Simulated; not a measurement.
# La2Co2AlC, a composed functional: a self-consistent calculation at fixed positions

Program: an electronic-structure code (development build), plane waves with its own PAW datasets. The cell is strained, with displaced atoms. It was generated, and needn't be a real material.

## Input

Lengths are in Å, energies in eV and positions fractional. Keys for the starting density, mixing and convergence are left out.

```yaml
crystal:
  lattice:
    - [-2.150339, 3.185701, 4.664836]
    - [4.143803, -0.053734, -0.03605]
    - [2.071793, 2.922319, -4.523793]
  atoms:
    - { symbol: La, position: [0.20016, 0.709891, 0.815246] }
    - { symbol: La, position: [0.800177, 0.29391, 0.198563] }
    - { symbol: Co, position: [0.296466, 0.998572, 0.282156] }
    - { symbol: Co, position: [0.729607, 0.027549, 0.718183] }
    - { symbol: Al, position: [0.509296, 0.493244, 0.492433] }
    - { symbol: C, position: [0.992776, 0.983045, 0.990651] }
kpoints:
  mp_grid: { grid: [4, 5, 4], shift: [0.0, 0.0, 0.0] }
magnetization:
  spin_polarized: false
scf:
  occupations: { method: tetrahedron }
  lower_state_search: "off"
hamiltonian:
  pseudopotentials: { kind: paw }
  xc: { exchange: slater, correlation: lyp }
basis:
  ecutwfc: 420
```

## Result

- Free energy: -22820.0525 eV per cell, -3803.3421 eV per atom (its zero depends on the PAW datasets)
- Valence electrons: 63
- k-points at the start of the run: 42
- Spin: not polarised

Electrons near each atom are the smooth valence density's integral over a sphere (radii in Å: La 1.40, Co 1.39, Al 1.40, C 1.06). The spheres may overlap, only waves up to 11 Å⁻¹ are summed, and the values aren't ionic charges.

| Atom | Electrons |
|---|---|
| La 1 | 8.25 |
| La 2 | 8.23 |
| Co 3 | 17.10 |
| Co 4 | 17.42 |
| Al 5 | 2.29 |
| C 6 | 4.07 |

Long-wave Fourier components of the smooth valence density, as its integral over the cell times exp(-iG·r), in electrons:

| h k l | d, Å | Re | Im |
|---|---|---|---|
| 1 0 0 | 5.186 | -0.14 | 0.78 |
| 0 0 1 | 4.972 | 0.78 | -0.12 |
| 1 0 -1 | 4.572 | 23.9 | -3.09 |
| 1 -1 -1 | 3.797 | 25.1 | -0.38 |
| 0 1 0 | 3.750 | 26.5 | -2.00 |
| 1 -1 0 | 3.468 | -14.5 | -0.37 |
| 0 1 1 | 3.388 | -9.12 | 1.30 |
| 1 0 1 | 3.051 | -12.1 | 1.84 |
| 2 -1 -1 | 2.817 | 0.45 | 0.63 |
| 2 0 -1 | 2.778 | -9.20 | 0.73 |
| 1 1 0 | 2.738 | 5.26 | 0.70 |
| 0 1 -1 | 2.712 | 0.93 | 0.82 |
| 1 -1 -2 | 2.707 | 4.63 | 0.00 |
| 1 0 -2 | 2.678 | -8.26 | -0.22 |

This state isn't known to be the ground state.
